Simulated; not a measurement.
# K12Ge6As12, a composed functional: a self-consistent calculation at fixed positions

Program: an electronic-structure code (development build), plane waves with its own PAW datasets. The cell is a slab in vacuum. It was generated, and needn't be a real material.

## Input

Lengths are in Å, energies in eV and positions fractional. Keys for the starting density, mixing and convergence are left out.

```yaml
crystal:
  lattice:
    - [17.910437, 0.0, 0.0]
    - [-1.142462, 8.113642, 0.0]
    - [0.0, 0.0, 15.124047]
  atoms:
    - { symbol: K, position: [0.10594, 0.658894, 0.03881] }
    - { symbol: K, position: [0.424036, 0.411216, 0.172012] }
    - { symbol: K, position: [0.730311, 0.183122, 0.30217] }
    - { symbol: K, position: [0.207161, 0.145597, 0.089975] }
    - { symbol: K, position: [0.50406, 0.937522, 0.241653] }
    - { symbol: K, position: [0.829346, 0.713715, 0.367925] }
    - { symbol: K, position: [0.932399, 0.846779, 0.110324] }
    - { symbol: K, position: [0.244007, 0.620783, 0.251675] }
    - { symbol: K, position: [0.55245, 0.444354, 0.369458] }
    - { symbol: K, position: [0.36804, 0.933205, 0.02394] }
    - { symbol: K, position: [0.691485, 0.743198, 0.177866] }
    - { symbol: K, position: [0.001934, 0.46399, 0.315827] }
    - { symbol: Ge, position: [0.57951, 0.42507, 0.022405] }
    - { symbol: Ge, position: [0.894154, 0.225381, 0.172673] }
    - { symbol: Ge, position: [0.194469, 0.028441, 0.302343] }
    - { symbol: Ge, position: [0.728202, 0.343152, 0.098343] }
    - { symbol: Ge, position: [0.046556, 0.125917, 0.230036] }
    - { symbol: Ge, position: [0.349024, 0.89511, 0.375666] }
    - { symbol: As, position: [0.010466, 0.255751, 0.091594] }
    - { symbol: As, position: [0.31886, 0.036488, 0.2419] }
    - { symbol: As, position: [0.630337, 0.832451, 0.397605] }
    - { symbol: As, position: [0.295596, 0.511181, 0.033682] }
    - { symbol: As, position: [0.604, 0.309852, 0.17114] }
    - { symbol: As, position: [0.918785, 0.111195, 0.304057] }
    - { symbol: As, position: [0.51748, 0.685569, 0.04797] }
    - { symbol: As, position: [0.838878, 0.463097, 0.179218] }
    - { symbol: As, position: [0.156539, 0.243648, 0.336716] }
    - { symbol: As, position: [0.778004, 0.081901, 0.113309] }
    - { symbol: As, position: [0.100577, 0.842437, 0.251994] }
    - { symbol: As, position: [0.395592, 0.619789, 0.362655] }
kpoints:
  mp_grid: { grid: [1, 3, 1], shift: [0.0, 0.5, 0.0] }
magnetization:
  spin_polarized: false
scf:
  occupations: { method: fermi_dirac }
  lower_state_search: "off"
hamiltonian:
  pseudopotentials: { kind: paw }
  xc: { exchange: r2scan, correlation: pbesol }
basis:
  ecutwfc: 500
```

## Result

- Free energy: -102840.9502 eV per cell, -3428.0317 eV per atom (its zero depends on the PAW datasets)
- Energy extrapolated to zero smearing: -102840.5355 eV per cell
- Valence electrons: 372
- k-points at the start of the run: 2
- Spin: not polarised

Electrons near each atom are the smooth valence density's integral over a sphere (radii in Å: K 1.40, Ge 1.40, As 1.40). The spheres may overlap, only waves up to 11 Å⁻¹ are summed, and the values aren't ionic charges.

| Atom | Electrons |
|---|---|
| K 1 | 7.79 |
| K 2 | 7.85 |
| K 3 | 7.86 |
| K 4 | 7.83 |
| K 5 | 7.82 |
| K 6 | 7.79 |
| K 7 | 7.81 |
| K 8 | 7.85 |
| K 9 | 7.82 |
| K 10 | 7.79 |
| K 11 | 7.84 |
| K 12 | 7.84 |
| Ge 13 | 12.65 |
| Ge 14 | 13.39 |
| Ge 15 | 13.50 |
| Ge 16 | 12.93 |
| Ge 17 | 12.89 |
| Ge 18 | 12.72 |
| As 19 | 14.06 |
| As 20 | 14.15 |
| As 21 | 13.73 |
| As 22 | 13.74 |
| As 23 | 14.11 |
| As 24 | 14.21 |
| As 25 | 13.82 |
| As 26 | 14.22 |
| As 27 | 14.37 |
| As 28 | 14.13 |
| As 29 | 14.18 |
| As 30 | 13.87 |

Long-wave Fourier components of the smooth valence density, as its integral over the cell times exp(-iG·r), in electrons:

| h k l | d, Å | Re | Im |
|---|---|---|---|
| 1 0 0 | 17.735 | 1.36 | -4.24 |
| 0 0 1 | 15.124 | 72.0 | -261 |
| 1 0 1 | 11.508 | -0.65 | -4.94 |
| 1 0 -1 | 11.508 | 2.86 | 40.6 |
| 2 0 0 | 8.868 | -5.77 | -0.69 |
| 0 1 0 | 8.114 | 11.2 | -31.1 |
| 1 -1 0 | 7.801 | 7.47 | 26.4 |
| 2 0 1 | 7.650 | 6.80 | 5.80 |
| 2 0 -1 | 7.650 | 0.35 | -8.55 |
| 0 0 2 | 7.562 | -60.2 | -32.7 |
| 0 1 1 | 7.150 | -65.6 | -62.6 |
| 0 1 -1 | 7.150 | 1.65 | -4.57 |
| 1 1 0 | 7.017 | 62.8 | -69.4 |
| 1 0 2 | 6.956 | -2.40 | -10.2 |

This state isn't known to be the ground state.
